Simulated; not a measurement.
# Cl6C2, PBE: a self-consistent calculation at fixed positions

Program: an electronic-structure code (development build), plane waves with its own PAW datasets. The cell is a known structure type with other elements put in, at an estimated volume. It was generated, and needn't be a real material.

## Input

Lengths are in Å, energies in eV and positions fractional. Keys for the starting density, mixing and convergence are left out.

```yaml
crystal:
  lattice:
    - [5.833448, 0.0, 0.0]
    - [2.916724, -5.083434, 0.0]
    - [1.882158, 0.0, -5.560582]
  atoms:
    - { symbol: Cl, position: [0.419, 0.656, 0.228] }
    - { symbol: Cl, position: [0.925, 0.656, 0.772] }
    - { symbol: Cl, position: [0.581, 0.344, 0.772] }
    - { symbol: Cl, position: [0.075, 0.344, 0.228] }
    - { symbol: C, position: [0.167, 0.666, 0.0] }
    - { symbol: C, position: [0.833, 0.334, 0.0] }
    - { symbol: Cl, position: [0.233, 0.0, 0.774] }
    - { symbol: Cl, position: [0.767, 0.0, 0.226] }
kpoints:
  mp_grid: { grid: [4, 4, 3], shift: [0.0, 0.0, 0.0] }
magnetization:
  spin_polarized: false
scf:
  occupations: { method: fermi_dirac, width: 0.0162 }
  lower_state_search: "off"
hamiltonian:
  pseudopotentials: { kind: paw }
  xc: pbe
basis:
  ecutwfc: 420
```

## Result

- Free energy: -6969.8258 eV per cell, -871.2282 eV per atom (its zero depends on the PAW datasets)
- Energy extrapolated to zero smearing: -6969.8232 eV per cell
- Valence electrons: 50
- k-points at the start of the run: 17
- Spin: not polarised

Electrons near each atom are the smooth valence density's integral over a sphere (radii in Å: Cl 1.28, C 1.06). The spheres may overlap, only waves up to 11 Å⁻¹ are summed, and the values aren't ionic charges.

| Atom | Electrons |
|---|---|
| Cl 1 | 6.03 |
| Cl 2 | 6.03 |
| Cl 3 | 6.03 |
| Cl 4 | 6.03 |
| C 5 | 3.03 |
| C 6 | 3.03 |
| Cl 7 | 6.03 |
| Cl 8 | 6.03 |

Long-wave Fourier components of the smooth valence density, as its integral over the cell times exp(-iG·r), in electrons:

| h k l | d, Å | Re | Im |
|---|---|---|---|
| 0 0 1 | 5.561 | 11.2 | 0.00 |
| 0 1 0 | 5.083 | -4.30 | 0.00 |
| 1 0 0 | 4.855 | 4.28 | 0.00 |
| 1 1 0 | 4.855 | 4.28 | 0.00 |
| 1 0 1 | 4.307 | 3.40 | 0.00 |
| 1 1 1 | 4.307 | 3.40 | 0.00 |
| 0 1 1 | 3.752 | -2.49 | 0.00 |
| 0 1 -1 | 3.752 | -2.49 | 0.00 |
| 1 0 -1 | 3.234 | 1.85 | 0.00 |
| 1 1 -1 | 3.234 | 1.85 | 0.00 |
| 1 2 0 | 2.889 | -3.48 | 0.00 |
| 1 -1 0 | 2.889 | -3.48 | 0.00 |
| 2 1 1 | 2.868 | 2.04 | 0.00 |
| 0 0 2 | 2.780 | -13.7 | 0.00 |

This state isn't known to be the ground state.
